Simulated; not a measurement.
# Co2Gd, PBE: a self-consistent calculation at fixed positions

Program: an electronic-structure code (development build), plane waves with its own PAW datasets. The cell is a known structure type with other elements put in, at an estimated volume. It was generated, and needn't be a real material.

## Input

Lengths are in Å, energies in eV and positions fractional. Keys for the starting density, mixing and convergence are left out.

```yaml
crystal:
  lattice:
    - [3.609798, 0.0, 0.0]
    - [-1.804899, 3.126181, 0.0]
    - [0.0, 0.0, 3.907414]
  atoms:
    - { symbol: Co, position: [0.3333, 0.6667, 0.5] }
    - { symbol: Co, position: [0.6666, 0.3333, 0.5] }
    - { symbol: Gd, position: [0.0, 0.0, 0.0] }
kpoints:
  mp_grid: { grid: [6, 6, 5], shift: [0.0, 0.0, 0.5] }
magnetization:
  spin_polarized: false
scf:
  occupations: { method: fermi_dirac }
  lower_state_search: "off"
hamiltonian:
  pseudopotentials: { kind: paw }
  xc: pbe
basis:
  ecutwfc: 420
```

## Result

- Free energy: -19577.1463 eV per cell, -6525.7154 eV per atom (its zero depends on the PAW datasets)
- Energy extrapolated to zero smearing: -19576.7431 eV per cell
- Valence electrons: 52
- k-points at the start of the run: 39
- Spin: not polarised

Electrons near each atom are the smooth valence density's integral over a sphere (radii in Å: Co 1.39, Gd 1.40). The spheres may overlap, only waves up to 11 Å⁻¹ are summed, and the values aren't ionic charges.

| Atom | Electrons |
|---|---|
| Co 1 | 17.58 |
| Co 2 | 17.58 |
| Gd 3 | 16.04 |

Long-wave Fourier components of the smooth valence density, as its integral over the cell times exp(-iG·r), in electrons:

| h k l | d, Å | Re | Im |
|---|---|---|---|
| 0 0 1 | 3.907 | -15.5 | 0.00 |
| 0 1 0 | 3.126 | -1.95 | 0.00 |
| 1 0 0 | 3.126 | -1.95 | 0.00 |
| 1 -1 0 | 3.126 | -1.95 | 0.00 |
| 0 1 1 | 2.441 | 19.7 | 0.00 |
| 0 1 -1 | 2.441 | 19.7 | 0.00 |
| 1 0 1 | 2.441 | 19.7 | 0.00 |
| 1 0 -1 | 2.441 | 19.7 | 0.00 |
| 1 -1 1 | 2.441 | 19.7 | 0.00 |
| 1 -1 -1 | 2.441 | 19.7 | 0.00 |
| 0 0 2 | 1.954 | 24.9 | 0.00 |
| 1 1 0 | 1.805 | 22.8 | 0.01 |
| 1 -2 0 | 1.805 | 22.8 | 0.01 |
| 2 -1 0 | 1.805 | 22.8 | 0.01 |

This state isn't known to be the ground state.
